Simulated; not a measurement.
# SbMgCu, a composed functional: a self-consistent calculation at fixed positions

Program: an electronic-structure code (development build), plane waves with its own PAW datasets. The cell matches entry 1536177 of the Crystallography Open Database, at 1.001 times its volume per atom.

## Input

Lengths are in Å, energies in eV and positions fractional. Keys for the starting density, mixing and convergence are left out.

```yaml
crystal:
  lattice:
    - [0.0, 3.08508816, 3.08508816]
    - [3.08508816, 0.0, 3.08508816]
    - [3.08508816, 3.08508816, 0.0]
  atoms:
    - { symbol: Sb, position: [0.0, 0.0, 0.0] }
    - { symbol: Mg, position: [0.5, 0.5, 0.5] }
    - { symbol: Cu, position: [0.25, 0.25, 0.25] }
kpoints:
  mp_grid: { grid: [5, 5, 5], shift: [0.0, 0.0, 0.0] }
magnetization:
  spin_polarized: false
scf:
  occupations: { method: fermi_dirac, width: 0.0358 }
  lower_state_search: "off"
hamiltonian:
  pseudopotentials: { kind: paw }
  xc:
    exchange: { pbe: { weight: 1.0, kappa: 0.527, mu: 0.1257 } }
    correlation: lda
basis:
  ecutwfc: 420
```

## Result

- Free energy: -14992.3785 eV per cell, -4997.4595 eV per atom (its zero depends on the PAW datasets)
- Energy extrapolated to zero smearing: -14992.3760 eV per cell
- Valence electrons: 44
- k-points at the start of the run: 10
- Spin: not polarised

Electrons near each atom are the smooth valence density's integral over a sphere (radii in Å: Sb 1.40, Mg 1.40, Cu 1.40). The spheres may overlap, only waves up to 11 Å⁻¹ are summed, and the values aren't ionic charges.

| Atom | Electrons |
|---|---|
| Sb 1 | 13.25 |
| Mg 2 | 8.94 |
| Cu 3 | 18.78 |

Long-wave Fourier components of the smooth valence density, as its integral over the cell times exp(-iG·r), in electrons:

| h k l | d, Å | Re | Im |
|---|---|---|---|
| 0 0 1 | 3.562 | 2.56 | -15.7 |
| 0 1 0 | 3.562 | 2.56 | -15.7 |
| 1 0 0 | 3.562 | 2.56 | -15.7 |
| 1 1 1 | 3.562 | 2.56 | 15.7 |
| 0 1 1 | 3.085 | 1.51 | 0.00 |
| 1 0 1 | 3.085 | 1.51 | 0.00 |
| 1 1 0 | 3.085 | 1.51 | 0.00 |
| 0 1 -1 | 2.182 | 24.6 | 0.00 |
| 1 0 -1 | 2.182 | 24.6 | 0.00 |
| 1 1 2 | 2.182 | 24.6 | 0.00 |
| 1 2 1 | 2.182 | 24.6 | 0.00 |
| 1 -1 0 | 2.182 | 24.6 | 0.00 |
| 2 1 1 | 2.182 | 24.6 | 0.00 |
| 0 1 2 | 1.860 | -0.18 | 10.6 |

This state isn't known to be the ground state.
